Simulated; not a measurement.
# Ti2C4, a composed functional: a self-consistent calculation at fixed positions

Program: an electronic-structure code (development build), plane waves with its own PAW datasets. The cell is a slab in vacuum. It was generated, and needn't be a real material.

## Input

Lengths are in Å, energies in eV and positions fractional. Keys for the starting density, mixing and convergence are left out.

```yaml
crystal:
  lattice:
    - [3.679305, 0.0, 0.0]
    - [0.062095, 5.480368, 0.0]
    - [0.0, 0.0, 11.597892]
  atoms:
    - { symbol: Ti, position: [0.671775, 0.768785, 0.045813] }
    - { symbol: Ti, position: [0.090625, 0.269819, 0.048788] }
    - { symbol: C, position: [0.775397, 0.987157, 0.191705] }
    - { symbol: C, position: [0.268058, 0.636574, 0.148118] }
    - { symbol: C, position: [0.563288, 0.144305, 0.149875] }
    - { symbol: C, position: [0.019571, 0.489418, 0.194715] }
kpoints:
  mp_grid: { grid: [5, 4, 1], shift: [0.0, 0.5, 0.0] }
magnetization:
  spin_polarized: false
scf:
  occupations: { method: fermi_dirac, width: 0.0242 }
  lower_state_search: "off"
hamiltonian:
  pseudopotentials: { kind: paw }
  xc: { exchange: { rpbe: 0.81, slater: 0.19 }, correlation: pbe }
basis:
  ecutwfc: 420
```

## Result

- Free energy: -5967.3274 eV per cell, -994.5546 eV per atom (its zero depends on the PAW datasets)
- Energy extrapolated to zero smearing: -5967.3216 eV per cell
- Valence electrons: 40
- k-points at the start of the run: 10
- Spin: not polarised

Electrons near each atom are the smooth valence density's integral over a sphere (radii in Å: Ti 1.40, C 1.06). The spheres may overlap, only waves up to 11 Å⁻¹ are summed, and the values aren't ionic charges.

| Atom | Electrons |
|---|---|
| Ti 1 | 10.88 |
| Ti 2 | 10.81 |
| C 3 | 4.17 |
| C 4 | 4.05 |
| C 5 | 4.23 |
| C 6 | 3.96 |

Long-wave Fourier components of the smooth valence density, as its integral over the cell times exp(-iG·r), in electrons:

| h k l | d, Å | Re | Im |
|---|---|---|---|
| 0 0 1 | 11.598 | 29.1 | -20.3 |
| 0 0 2 | 5.799 | 9.43 | -22.6 |
| 0 1 0 | 5.480 | -0.19 | -0.06 |
| 0 1 1 | 4.955 | -0.30 | 0.17 |
| 0 1 -1 | 4.955 | 0.12 | -0.10 |
| 0 1 2 | 3.983 | -0.27 | 0.33 |
| 0 1 -2 | 3.983 | 0.30 | 0.14 |
| 0 0 3 | 3.866 | 0.18 | -12.8 |
| 1 0 0 | 3.679 | 3.23 | 3.48 |
| 1 0 1 | 3.507 | 3.70 | 0.81 |
| 1 0 -1 | 3.507 | 0.47 | 4.04 |
| 0 1 3 | 3.159 | -0.21 | 0.47 |
| 0 1 -3 | 3.159 | 0.20 | 0.34 |
| 1 0 2 | 3.107 | 2.00 | -0.10 |

This state isn't known to be the ground state.
